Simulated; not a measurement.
# Br2Na2P2, r2SCAN: a self-consistent calculation at fixed positions

Program: an electronic-structure code (development build), plane waves with its own PAW datasets. The cell is a known structure type with other elements put in, at an estimated volume. It was generated, and needn't be a real material.

## Input

Lengths are in Å, energies in eV and positions fractional. Keys for the starting density, mixing and convergence are left out.

```yaml
crystal:
  lattice:
    - [4.464107, 0.0, 0.0]
    - [0.0, 4.464107, 0.0]
    - [0.0, 0.0, 7.444704]
  atoms:
    - { symbol: Br, position: [0.0, 0.0, 0.0] }
    - { symbol: Br, position: [0.5, 0.5, 0.0] }
    - { symbol: Na, position: [0.5, 0.0, 0.659] }
    - { symbol: Na, position: [0.0, 0.5, 0.341] }
    - { symbol: P, position: [0.5, 0.0, 0.219] }
    - { symbol: P, position: [0.0, 0.5, 0.781] }
kpoints:
  mp_grid: { grid: [4, 4, 3], shift: [0.0, 0.0, 0.0] }
magnetization:
  spin_polarized: false
scf:
  occupations: { method: fermi_dirac }
  lower_state_search: "off"
hamiltonian:
  pseudopotentials: { kind: paw }
  xc: r2scan
basis:
  ecutwfc: 500
```

## Result

- Free energy: -10078.0791 eV per cell, -1679.6798 eV per atom (its zero depends on the PAW datasets)
- Energy extrapolated to zero smearing: -10077.9766 eV per cell
- Valence electrons: 42
- k-points at the start of the run: 12
- Spin: not polarised

Electrons near each atom are the smooth valence density's integral over a sphere (radii in Å: Br 1.40, Na 1.40, P 1.39). The spheres may overlap, only waves up to 11 Å⁻¹ are summed, and the values aren't ionic charges.

| Atom | Electrons |
|---|---|
| Br 1 | 6.08 |
| Br 2 | 6.08 |
| Na 3 | 8.18 |
| Na 4 | 8.18 |
| P 5 | 4.05 |
| P 6 | 4.05 |

Long-wave Fourier components of the smooth valence density, as its integral over the cell times exp(-iG·r), in electrons:

| h k l | d, Å | Re | Im |
|---|---|---|---|
| 0 0 1 | 7.445 | 4.70 | 0.00 |
| 0 1 1 | 3.829 | 0.00 | 7.00 |
| 0 1 -1 | 3.829 | 0.00 | -7.00 |
| 1 0 1 | 3.829 | 0.00 | -7.00 |
| 1 0 -1 | 3.829 | 0.00 | 7.00 |
| 0 0 2 | 3.722 | -2.85 | 0.00 |
| 1 1 0 | 3.157 | -11.1 | 0.00 |
| 1 -1 0 | 3.157 | -11.1 | 0.00 |
| 1 1 1 | 2.906 | 11.8 | 0.00 |
| 1 1 -1 | 2.906 | 11.8 | 0.00 |
| 1 -1 1 | 2.906 | 11.8 | 0.00 |
| 1 -1 -1 | 2.906 | 11.8 | 0.00 |
| 0 1 2 | 2.859 | 0.00 | -12.9 |
| 0 1 -2 | 2.859 | 0.00 | 12.9 |

This state isn't known to be the ground state.
